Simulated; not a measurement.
# Ti2O4, a composed functional: a self-consistent calculation at fixed positions

Program: an electronic-structure code (development build), plane waves with its own PAW datasets. The cell is strained, with displaced atoms. It was generated, and needn't be a real material.

## Input

Lengths are in Å, energies in eV and positions fractional. Keys for the starting density, mixing and convergence are left out.

```yaml
crystal:
  lattice:
    - [-1.85629019, 1.88930736, 4.66104648]
    - [1.89031794, -1.7657722, 4.62546941]
    - [1.88080668, 1.7902887, -4.61194418]
  atoms:
    - { symbol: Ti, position: [0.97954862, 0.03762495, 0.02174068] }
    - { symbol: Ti, position: [0.71131892, 0.23738429, 0.43480215] }
    - { symbol: O, position: [0.15925898, 0.14278412, 0.94173368] }
    - { symbol: O, position: [0.91896701, 0.40894009, 0.45399631] }
    - { symbol: O, position: [0.55790762, 0.06248366, 0.4773243] }
    - { symbol: O, position: [0.77123882, 0.81834, 0.95543877] }
kpoints:
  mp_grid: { grid: [3, 3, 4], shift: [0, 0, 0] }
magnetization:
  spin_polarized: false
scf:
  occupations: { method: fermi_dirac }
hamiltonian:
  pseudopotentials: { kind: paw }
  xc:
    exchange: pbe
    correlation: pbe
    exx: [{ coeff: 0.271, omega: 0.504 }, { coeff: 0.043 }]
basis:
  ecutwfc: 420
```

## Result

The hybrid ran on the mesh above. Its free energy and density were then corrected to a 5×5×7 mesh, by adding the change that a PBE run showed between the two meshes.

- Free energy: -7271.6667 eV per cell, -1211.9445 eV per atom (its zero depends on the PAW datasets)
- Valence electrons: 48
- k-points at the start of the run: 19
- Spin: not polarised

Electrons near each atom are the smooth valence density's integral over a sphere (radii in Å: Ti 1.40, O 0.95). The spheres may overlap, only waves up to 11 Å⁻¹ are summed, and the values aren't ionic charges.

| Atom | Electrons |
|---|---|
| Ti 1 | 13.51 |
| Ti 2 | 13.19 |
| O 3 | 5.96 |
| O 4 | 6.05 |
| O 5 | 5.96 |
| O 6 | 5.98 |

Long-wave Fourier components of the smooth valence density, as its integral over the cell times exp(-iG·r), in electrons:

| h k l | d, Å | Re | Im |
|---|---|---|---|
| 1 1 -1 | 4.642 | 0.14 | 0.51 |
| 0 1 0 | 3.502 | 14.0 | -13.7 |
| 1 0 -1 | 3.485 | 8.80 | -9.47 |
| 1 0 0 | 3.451 | 8.91 | 13.5 |
| 0 1 -1 | 3.389 | 15.4 | 9.47 |
| 0 0 1 | 2.650 | 0.26 | -2.61 |
| 1 -1 0 | 2.616 | -0.52 | 2.21 |
| 1 2 -1 | 2.400 | -1.43 | -3.85 |
| 2 1 -1 | 2.400 | -0.49 | 0.90 |
| 2 1 -2 | 2.384 | -1.38 | 0.93 |
| 1 2 -2 | 2.338 | -2.57 | 2.76 |
| 1 1 0 | 2.326 | 2.36 | -1.08 |
| 2 2 -2 | 2.321 | 9.16 | -0.58 |
| 2 0 -1 | 2.293 | -0.04 | 2.30 |

This state isn't known to be the ground state.
